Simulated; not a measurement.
# Mn25Fe2, a composed functional: a self-consistent calculation at fixed positions

Program: an electronic-structure code (development build), plane waves with its own PAW datasets. The cell is a crystal's, with a point defect. It was generated, and needn't be a real material.

## Input

Lengths are in Å, energies in eV and positions fractional. Keys for the starting density, mixing and convergence are left out.

```yaml
crystal:
  lattice:
    - [3.467794, 3.47275, 3.791051]
    - [6.398047, -3.527608, 0.048239]
    - [-0.569864, 3.580344, -7.65776]
  atoms:
    - { symbol: Mn, position: [0.985567, 0.992433, 0.998744] }
    - { symbol: Mn, position: [0.002515, 0.50122, 0.506773] }
    - { symbol: Fe, position: [0.003762, 0.266758, 0.251569] }
    - { symbol: Fe, position: [0.020023, 0.751083, 0.781884] }
    - { symbol: Mn, position: [0.618825, 0.800744, 0.178528] }
    - { symbol: Mn, position: [0.586733, 0.299877, 0.649684] }
    - { symbol: Mn, position: [0.379466, 0.739434, 0.352427] }
    - { symbol: Mn, position: [0.389656, 0.224936, 0.832537] }
    - { symbol: Mn, position: [0.207387, 0.313127, 0.08715] }
    - { symbol: Mn, position: [0.211189, 0.814207, 0.576164] }
    - { symbol: Mn, position: [0.763171, 0.209003, 0.425748] }
    - { symbol: Mn, position: [0.380413, 0.045781, 0.280941] }
    - { symbol: Mn, position: [0.382998, 0.539917, 0.757498] }
    - { symbol: Mn, position: [0.217259, 0.667982, 0.039032] }
    - { symbol: Mn, position: [0.203034, 0.144066, 0.511229] }
    - { symbol: Mn, position: [0.618236, 0.442036, 0.222552] }
    - { symbol: Mn, position: [0.614619, 0.945653, 0.726994] }
    - { symbol: Mn, position: [0.781813, 0.834441, 0.481796] }
    - { symbol: Mn, position: [0.77316, 0.352737, 0.963931] }
    - { symbol: Mn, position: [0.347263, 0.406428, 0.406653] }
    - { symbol: Mn, position: [0.353461, 0.878421, 0.894753] }
    - { symbol: Mn, position: [0.000998, 0.919555, 0.27449] }
    - { symbol: Mn, position: [0.010386, 0.407462, 0.777263] }
    - { symbol: Mn, position: [0.642831, 0.106692, 0.086986] }
    - { symbol: Mn, position: [0.658631, 0.605697, 0.586489] }
    - { symbol: Mn, position: [0.012298, 0.56724, 0.228416] }
    - { symbol: Mn, position: [0.004848, 0.093695, 0.738752] }
kpoints:
  mp_grid: { grid: [3, 3, 3], shift: [0.5, 0.5, 0.0] }
magnetization:
  spin_polarized: false
scf:
  occupations: { method: cold, width: 0.1163 }
  lower_state_search: "off"
hamiltonian:
  pseudopotentials: { kind: paw }
  xc: { exchange: { b88: 0.1, pbe: 0.9 }, correlation: lyp }
basis:
  ecutwfc: 420
```

## Result

- Free energy: -106453.8152 eV per cell, -3942.7339 eV per atom (its zero depends on the PAW datasets)
- Energy extrapolated to zero smearing: -106453.8140 eV per cell
- Valence electrons: 407
- k-points at the start of the run: 14
- Spin: not polarised

Electrons near each atom are the smooth valence density's integral over a sphere (radii in Å: Mn 1.40, Fe 1.40). The spheres may overlap, only waves up to 11 Å⁻¹ are summed, and the values aren't ionic charges.

| Atom | Electrons |
|---|---|
| Mn 1 | 14.92 |
| Mn 2 | 14.98 |
| Fe 3 | 16.58 |
| Fe 4 | 16.46 |
| Mn 5 | 14.82 |
| Mn 6 | 15.17 |
| Mn 7 | 15.03 |
| Mn 8 | 14.94 |
| Mn 9 | 14.87 |
| Mn 10 | 14.82 |
| Mn 11 | 14.72 |
| Mn 12 | 14.84 |
| Mn 13 | 14.92 |
| Mn 14 | 14.71 |
| Mn 15 | 14.84 |
| Mn 16 | 14.69 |
| Mn 17 | 14.66 |
| Mn 18 | 14.80 |
| Mn 19 | 14.70 |
| Mn 20 | 15.10 |
| Mn 21 | 14.87 |
| Mn 22 | 14.93 |
| Mn 23 | 14.86 |
| Mn 24 | 14.86 |
| Mn 25 | 14.90 |
| Mn 26 | 15.02 |
| Mn 27 | 14.85 |

Long-wave Fourier components of the smooth valence density, as its integral over the cell times exp(-iG·r), in electrons:

| h k l | d, Å | Re | Im |
|---|---|---|---|
| 0 0 1 | 7.752 | -15.7 | -6.82 |
| 0 1 0 | 6.965 | 1.69 | -12.3 |
| 0 1 -1 | 5.819 | 16.3 | -11.1 |
| 1 0 0 | 5.742 | 15.8 | -17.6 |
| 1 0 -1 | 5.511 | -1.58 | -4.73 |
| 1 1 -1 | 5.083 | 21.5 | -1.84 |
| 1 1 0 | 4.777 | 12.2 | 2.09 |
| 0 1 1 | 4.716 | 9.08 | -8.93 |
| 1 -1 0 | 4.150 | -14.2 | 4.86 |
| 1 0 1 | 4.048 | 9.51 | -9.84 |
| 0 0 2 | 3.876 | -30.4 | -2.18 |
| 1 1 -2 | 3.867 | 9.75 | -7.67 |
| 1 -1 -1 | 3.824 | -38.1 | 5.83 |
| 1 0 -2 | 3.812 | -22.3 | -0.44 |

This state isn't known to be the ground state.
